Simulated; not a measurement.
# FeTe4SnRb2, PBE: a self-consistent calculation at fixed positions

Program: an electronic-structure code (development build), plane waves with its own PAW datasets. The cell is a known structure type with other elements put in, then strained and with its atoms displaced. It was generated, and needn't be a real material.

## Input

Lengths are in Å, energies in eV and positions fractional. Keys for the starting density, mixing and convergence are left out.

```yaml
crystal:
  lattice:
    - [-4.200183, 4.201321, 3.545101]
    - [4.209535, -4.218058, 3.576203]
    - [4.21206, 4.229935, -3.565054]
  atoms:
    - { symbol: Fe, position: [0.019775, 0.001846, 0.00157] }
    - { symbol: Te, position: [0.439422, 0.428632, 0.342142] }
    - { symbol: Te, position: [0.578512, 0.92523, 0.012731] }
    - { symbol: Te, position: [0.041316, 0.074078, 0.635129] }
    - { symbol: Te, position: [0.927827, 0.574251, 0.967664] }
    - { symbol: Sn, position: [0.481129, 0.504972, 0.014835] }
    - { symbol: Rb, position: [0.037659, 0.5526, 0.500913] }
    - { symbol: Rb, position: [0.524999, 0.024975, 0.52644] }
kpoints:
  mp_grid: { grid: [4, 4, 3], shift: [0.0, 0.0, 0.5] }
magnetization:
  spin_polarized: false
scf:
  occupations: { method: fermi_dirac }
  lower_state_search: "off"
hamiltonian:
  pseudopotentials: { kind: paw }
  xc: pbe
basis:
  ecutwfc: 420
```

## Result

- Free energy: -44960.2561 eV per cell, -5620.0320 eV per atom (its zero depends on the PAW datasets)
- Energy extrapolated to zero smearing: -44960.0668 eV per cell
- Valence electrons: 112
- k-points at the start of the run: 26
- Spin: not polarised

Electrons near each atom are the smooth valence density's integral over a sphere (radii in Å: Fe 1.40, Te 1.40, Sn 1.40, Rb 1.40). The spheres may overlap, only waves up to 11 Å⁻¹ are summed, and the values aren't ionic charges.

| Atom | Electrons |
|---|---|
| Fe 1 | 15.23 |
| Te 2 | 14.23 |
| Te 3 | 14.14 |
| Te 4 | 14.13 |
| Te 5 | 14.11 |
| Sn 6 | 12.32 |
| Rb 7 | 7.50 |
| Rb 8 | 7.52 |

Long-wave Fourier components of the smooth valence density, as its integral over the cell times exp(-iG·r), in electrons:

| h k l | d, Å | Re | Im |
|---|---|---|---|
| 0 0 1 | 5.967 | 22.8 | 0.50 |
| 1 -1 0 | 5.950 | 22.9 | 1.68 |
| 0 1 -1 | 5.453 | 2.43 | 0.41 |
| 0 1 0 | 5.445 | 3.01 | 1.62 |
| 1 0 -1 | 5.431 | 3.72 | -8.81 |
| 1 0 0 | 5.428 | 3.48 | 0.15 |
| 1 -1 1 | 4.216 | 7.00 | -4.29 |
| 1 -1 -1 | 4.211 | 6.36 | 3.99 |
| 1 1 -1 | 3.561 | -12.0 | -1.22 |
| 0 1 -2 | 3.339 | 8.26 | 34.9 |
| 1 -2 1 | 3.336 | 1.87 | 23.0 |
| 0 1 1 | 3.333 | 1.57 | 27.5 |
| 1 -2 0 | 3.333 | 2.51 | 30.1 |
| 1 0 -2 | 3.333 | 5.80 | 18.5 |

This state isn't known to be the ground state.
